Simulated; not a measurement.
# Sn2Ge6La2, r2SCAN: a self-consistent calculation at fixed positions

Program: an electronic-structure code (development build), plane waves with its own PAW datasets. The cell is a known structure type with other elements put in, at an estimated volume. It was generated, and needn't be a real material.

## Input

Lengths are in Å, energies in eV and positions fractional. Keys for the starting density, mixing and convergence are left out.

```yaml
crystal:
  lattice:
    - [3.200974, 1.848086, 5.171547]
    - [-3.200974, 1.848086, 5.171547]
    - [0.0, -3.696161, 5.171547]
  atoms:
    - { symbol: Sn, position: [0.0, 0.0, 0.0] }
    - { symbol: Sn, position: [0.5, 0.5, 0.5] }
    - { symbol: Ge, position: [0.8048, 0.6952, 0.25] }
    - { symbol: Ge, position: [0.25, 0.8048, 0.6952] }
    - { symbol: Ge, position: [0.6952, 0.25, 0.8048] }
    - { symbol: Ge, position: [0.1952, 0.3048, 0.75] }
    - { symbol: Ge, position: [0.75, 0.1952, 0.3048] }
    - { symbol: Ge, position: [0.3048, 0.75, 0.1952] }
    - { symbol: La, position: [0.25, 0.25, 0.25] }
    - { symbol: La, position: [0.75, 0.75, 0.75] }
kpoints:
  mp_grid: { grid: [4, 4, 4], shift: [0.5, 0.5, 0.5] }
magnetization:
  spin_polarized: false
scf:
  occupations: { method: cold, width: 0.2327 }
  lower_state_search: "off"
hamiltonian:
  pseudopotentials: { kind: paw }
  xc: r2scan
basis:
  ecutwfc: 500
```

## Result

- Free energy: -50409.5180 eV per cell, -5040.9518 eV per atom (its zero depends on the PAW datasets)
- Energy extrapolated to zero smearing: -50409.5075 eV per cell
- Valence electrons: 134
- k-points at the start of the run: 10
- Spin: not polarised

Electrons near each atom are the smooth valence density's integral over a sphere (radii in Å: Sn 1.40, Ge 1.40, La 1.40). The spheres may overlap, only waves up to 11 Å⁻¹ are summed, and the values aren't ionic charges.

| Atom | Electrons |
|---|---|
| Sn 1 | 13.40 |
| Sn 2 | 13.40 |
| Ge 3 | 13.55 |
| Ge 4 | 13.55 |
| Ge 5 | 13.55 |
| Ge 6 | 13.55 |
| Ge 7 | 13.55 |
| Ge 8 | 13.55 |
| La 9 | 8.38 |
| La 10 | 8.38 |

Long-wave Fourier components of the smooth valence density, as its integral over the cell times exp(-iG·r), in electrons:

| h k l | d, Å | Re | Im |
|---|---|---|---|
| 1 1 0 | 4.511 | 28.4 | 0.00 |
| 1 0 1 | 4.511 | 28.4 | 0.00 |
| 0 1 1 | 4.511 | 28.4 | 0.00 |
| 0 1 -1 | 3.201 | 3.56 | 0.00 |
| 1 0 -1 | 3.201 | 3.56 | 0.00 |
| 1 -1 0 | 3.201 | 3.56 | 0.00 |
| 1 2 1 | 3.178 | 8.08 | 0.00 |
| 2 1 1 | 3.178 | 8.08 | 0.00 |
| 1 1 2 | 3.178 | 8.08 | 0.00 |
| 1 2 0 | 2.722 | 24.1 | 0.00 |
| 2 1 0 | 2.722 | -24.1 | 0.00 |
| 0 1 2 | 2.722 | 24.1 | 0.00 |
| 0 2 1 | 2.722 | -24.1 | 0.00 |
| 1 0 2 | 2.722 | -24.1 | 0.00 |

This state isn't known to be the ground state.
